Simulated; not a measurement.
# As2Mn2O7, PBE: a self-consistent calculation at fixed positions

Program: an electronic-structure code (development build), plane waves with its own PAW datasets. The cell matches entry 2104871 of the Crystallography Open Database, at 1.020 times its volume per atom.

## Input

Lengths are in Å, energies in eV and positions fractional. Keys for the starting density, mixing and convergence are left out.

```yaml
crystal:
  lattice:
    - [3.394789, 4.406724, 0.0]
    - [3.394789, -4.406724, 0.0]
    - [1.064154, 0.0, -4.713198]
  atoms:
    - { symbol: As, position: [0.77188, 0.77188, 0.4066] }
    - { symbol: As, position: [0.22812, 0.22812, 0.5934] }
    - { symbol: Mn, position: [0.69269, 0.30731, 0.0] }
    - { symbol: Mn, position: [0.30731, 0.69269, 0.0] }
    - { symbol: O, position: [0.6069, 0.6069, 0.7208] }
    - { symbol: O, position: [0.3931, 0.3931, 0.2792] }
    - { symbol: O, position: [0.0, 0.0, 0.5] }
    - { symbol: O, position: [0.6086, 0.926, 0.2164] }
    - { symbol: O, position: [0.074, 0.3914, 0.7836] }
    - { symbol: O, position: [0.3914, 0.074, 0.7836] }
    - { symbol: O, position: [0.926, 0.6086, 0.2164] }
kpoints:
  mp_grid: { grid: [4, 4, 4], shift: [0.0, 0.0, 0.0] }
magnetization:
  spin_polarized: false
scf:
  occupations: { method: fermi_dirac }
  lower_state_search: "off"
hamiltonian:
  pseudopotentials: { kind: paw }
  xc: pbe
basis:
  ecutwfc: 420
```

## Result

- Free energy: -21472.9481 eV per cell, -1952.0862 eV per atom (its zero depends on the PAW datasets)
- Energy extrapolated to zero smearing: -21472.6999 eV per cell
- Valence electrons: 102
- k-points at the start of the run: 24
- Spin: not polarised

Electrons near each atom are the smooth valence density's integral over a sphere (radii in Å: As 1.40, Mn 1.40, O 0.95). The spheres may overlap, only waves up to 11 Å⁻¹ are summed, and the values aren't ionic charges.

| Atom | Electrons |
|---|---|
| As 1 | 16.80 |
| As 2 | 16.80 |
| Mn 3 | 14.10 |
| Mn 4 | 14.10 |
| O 5 | 5.78 |
| O 6 | 5.78 |
| O 7 | 5.95 |
| O 8 | 5.76 |
| O 9 | 5.76 |
| O 10 | 5.76 |
| O 11 | 5.76 |

Long-wave Fourier components of the smooth valence density, as its integral over the cell times exp(-iG·r), in electrons:

| h k l | d, Å | Re | Im |
|---|---|---|---|
| 0 1 0 | 5.295 | -7.51 | 0.00 |
| 1 0 0 | 5.295 | -7.51 | 0.00 |
| 0 0 1 | 4.713 | 2.08 | 0.00 |
| 1 -1 0 | 4.407 | 12.3 | 0.00 |
| 0 1 1 | 3.876 | 2.61 | 0.00 |
| 1 0 1 | 3.876 | 2.61 | 0.00 |
| 1 1 0 | 3.311 | -9.76 | 0.00 |
| 0 1 -1 | 3.248 | -28.4 | 0.00 |
| 1 0 -1 | 3.248 | -28.4 | 0.00 |
| 1 -1 1 | 3.219 | -40.9 | 0.00 |
| 1 -1 -1 | 3.219 | -40.9 | 0.00 |
| 1 1 1 | 3.043 | 43.4 | 0.00 |
| 1 -2 0 | 2.686 | 15.4 | 0.00 |
| 2 -1 0 | 2.686 | 15.4 | 0.00 |

This state isn't known to be the ground state.
